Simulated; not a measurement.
# K2Ge2O6, revPBE: a self-consistent calculation at fixed positions

Program: an electronic-structure code (development build), plane waves with its own PAW datasets. The cell is a known structure type with other elements put in, at an estimated volume. It was generated, and needn't be a real material.

## Input

Lengths are in Å, energies in eV and positions fractional. Keys for the starting density, mixing and convergence are left out.

```yaml
crystal:
  lattice:
    - [2.033983, -4.753646, 0.0]
    - [2.033983, -1.941673, -4.33902]
    - [4.537923, 4.753646, 0.0]
  atoms:
    - { symbol: K, position: [0.712, 0.644, 0.068] }
    - { symbol: K, position: [0.288, 0.356, 0.932] }
    - { symbol: Ge, position: [0.322, 0.839, 0.483] }
    - { symbol: Ge, position: [0.678, 0.161, 0.517] }
    - { symbol: O, position: [0.75, 0.77, 0.66] }
    - { symbol: O, position: [0.14, 0.09, 0.66] }
    - { symbol: O, position: [0.43, 0.48, 0.66] }
    - { symbol: O, position: [0.25, 0.23, 0.34] }
    - { symbol: O, position: [0.86, 0.91, 0.34] }
    - { symbol: O, position: [0.57, 0.52, 0.34] }
kpoints:
  mp_grid: { grid: [5, 4, 3], shift: [0.0, 0.0, 0.0] }
magnetization:
  spin_polarized: false
scf:
  occupations: { method: cold, width: 0.0483 }
  lower_state_search: "off"
hamiltonian:
  pseudopotentials: { kind: paw }
  xc: revpbe
basis:
  ecutwfc: 420
```

## Result

- Free energy: -15087.5698 eV per cell, -1508.7570 eV per atom (its zero depends on the PAW datasets)
- Energy extrapolated to zero smearing: -15087.5720 eV per cell
- Valence electrons: 82
- k-points at the start of the run: 31
- Spin: not polarised

Electrons near each atom are the smooth valence density's integral over a sphere (radii in Å: K 1.40, Ge 1.40, O 0.95). The spheres may overlap, only waves up to 11 Å⁻¹ are summed, and the values aren't ionic charges.

| Atom | Electrons |
|---|---|
| K 1 | 8.01 |
| K 2 | 8.01 |
| Ge 3 | 14.02 |
| Ge 4 | 14.02 |
| O 5 | 5.63 |
| O 6 | 5.63 |
| O 7 | 5.63 |
| O 8 | 5.63 |
| O 9 | 5.63 |
| O 10 | 5.63 |

Long-wave Fourier components of the smooth valence density, as its integral over the cell times exp(-iG·r), in electrons:

| h k l | d, Å | Re | Im |
|---|---|---|---|
| 0 0 1 | 5.855 | -29.0 | 0.00 |
| 0 1 0 | 4.339 | 3.37 | 0.00 |
| 1 0 -1 | 4.339 | 3.37 | 0.00 |
| 1 1 0 | 4.339 | 3.37 | 0.00 |
| 0 1 1 | 3.989 | -15.2 | 0.00 |
| 1 0 0 | 3.989 | -15.2 | 0.00 |
| 1 1 -1 | 3.989 | -15.2 | 0.00 |
| 0 1 -1 | 3.135 | -18.7 | 0.00 |
| 1 0 -2 | 3.135 | -18.7 | 0.00 |
| 1 1 1 | 3.135 | -18.7 | 0.00 |
| 0 0 2 | 2.927 | 13.4 | 0.00 |
| 0 1 2 | 2.764 | 10.5 | 0.00 |
| 1 0 1 | 2.764 | 10.5 | 0.00 |
| 1 1 -2 | 2.764 | 10.5 | 0.00 |

This state isn't known to be the ground state.
